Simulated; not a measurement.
# Cl6Cu4Cs2, a composed functional: a self-consistent calculation at fixed positions

Program: an electronic-structure code (development build), plane waves with its own PAW datasets. The cell is a slab in vacuum. It was generated, and needn't be a real material.

## Input

Lengths are in Å, energies in eV and positions fractional. Keys for the starting density, mixing and convergence are left out.

```yaml
crystal:
  lattice:
    - [7.84001, 0.0, 0.0]
    - [-1.786446, 9.525865, 0.0]
    - [0.0, 0.0, 12.201738]
  atoms:
    - { symbol: Cl, position: [0.646131, 0.967182, 0.154966] }
    - { symbol: Cl, position: [0.427346, 0.391625, 0.217297] }
    - { symbol: Cl, position: [0.830006, 0.668898, 0.04351] }
    - { symbol: Cl, position: [0.260091, 0.701974, 0.320336] }
    - { symbol: Cu, position: [0.894174, 0.070949, 0.255331] }
    - { symbol: Cu, position: [0.231194, 0.470513, 0.307613] }
    - { symbol: Cu, position: [0.191476, 0.297444, 0.132281] }
    - { symbol: Cu, position: [0.851038, 0.884189, 0.052947] }
    - { symbol: Cs, position: [0.746735, 0.655422, 0.354295] }
    - { symbol: Cs, position: [0.317777, 0.710153, 0.035052] }
    - { symbol: Cl, position: [0.137188, 0.013293, 0.140018] }
    - { symbol: Cl, position: [0.93154, 0.360969, 0.231608] }
kpoints:
  mp_grid: { grid: [3, 2, 1], shift: [0.5, 0.0, 0.0] }
magnetization:
  spin_polarized: false
scf:
  occupations: { method: gaussian, width: 0.0212 }
  lower_state_search: "off"
hamiltonian:
  pseudopotentials: { kind: paw }
  xc: { exchange: r2scan, correlation: pbesol }
basis:
  ecutwfc: 500
```

## Result

- Free energy: -44464.4336 eV per cell, -3705.3695 eV per atom (its zero depends on the PAW datasets)
- Energy extrapolated to zero smearing: -44464.4336 eV per cell
- Valence electrons: 136
- k-points at the start of the run: 4
- Spin: not polarised

Electrons near each atom are the smooth valence density's integral over a sphere (radii in Å: Cl 1.28, Cu 1.40, Cs 1.40). The spheres may overlap, only waves up to 11 Å⁻¹ are summed, and the values aren't ionic charges.

| Atom | Electrons |
|---|---|
| Cl 1 | 6.26 |
| Cl 2 | 6.37 |
| Cl 3 | 6.34 |
| Cl 4 | 6.26 |
| Cu 5 | 18.08 |
| Cu 6 | 18.60 |
| Cu 7 | 18.29 |
| Cu 8 | 18.60 |
| Cs 9 | 6.67 |
| Cs 10 | 6.67 |
| Cl 11 | 6.20 |
| Cl 12 | 6.19 |

Long-wave Fourier components of the smooth valence density, as its integral over the cell times exp(-iG·r), in electrons:

| h k l | d, Å | Re | Im |
|---|---|---|---|
| 0 0 1 | 12.202 | 40.0 | -96.6 |
| 0 1 0 | 9.526 | -0.97 | 1.08 |
| 1 0 0 | 7.706 | 33.4 | -9.17 |
| 0 1 1 | 7.509 | 5.06 | 11.1 |
| 0 1 -1 | 7.509 | 33.9 | 1.29 |
| 1 -1 0 | 6.617 | 40.3 | 48.1 |
| 1 0 1 | 6.515 | 0.45 | -17.9 |
| 1 0 -1 | 6.515 | 26.5 | 29.7 |
| 0 0 2 | 6.101 | -27.8 | -25.9 |
| 1 -1 1 | 5.817 | 66.3 | -20.4 |
| 1 -1 -1 | 5.817 | -18.2 | 29.2 |
| 1 1 0 | 5.514 | -6.40 | 31.8 |
| 0 1 2 | 5.138 | -1.97 | 8.49 |
| 0 1 -2 | 5.138 | 22.8 | 55.6 |

This state isn't known to be the ground state.
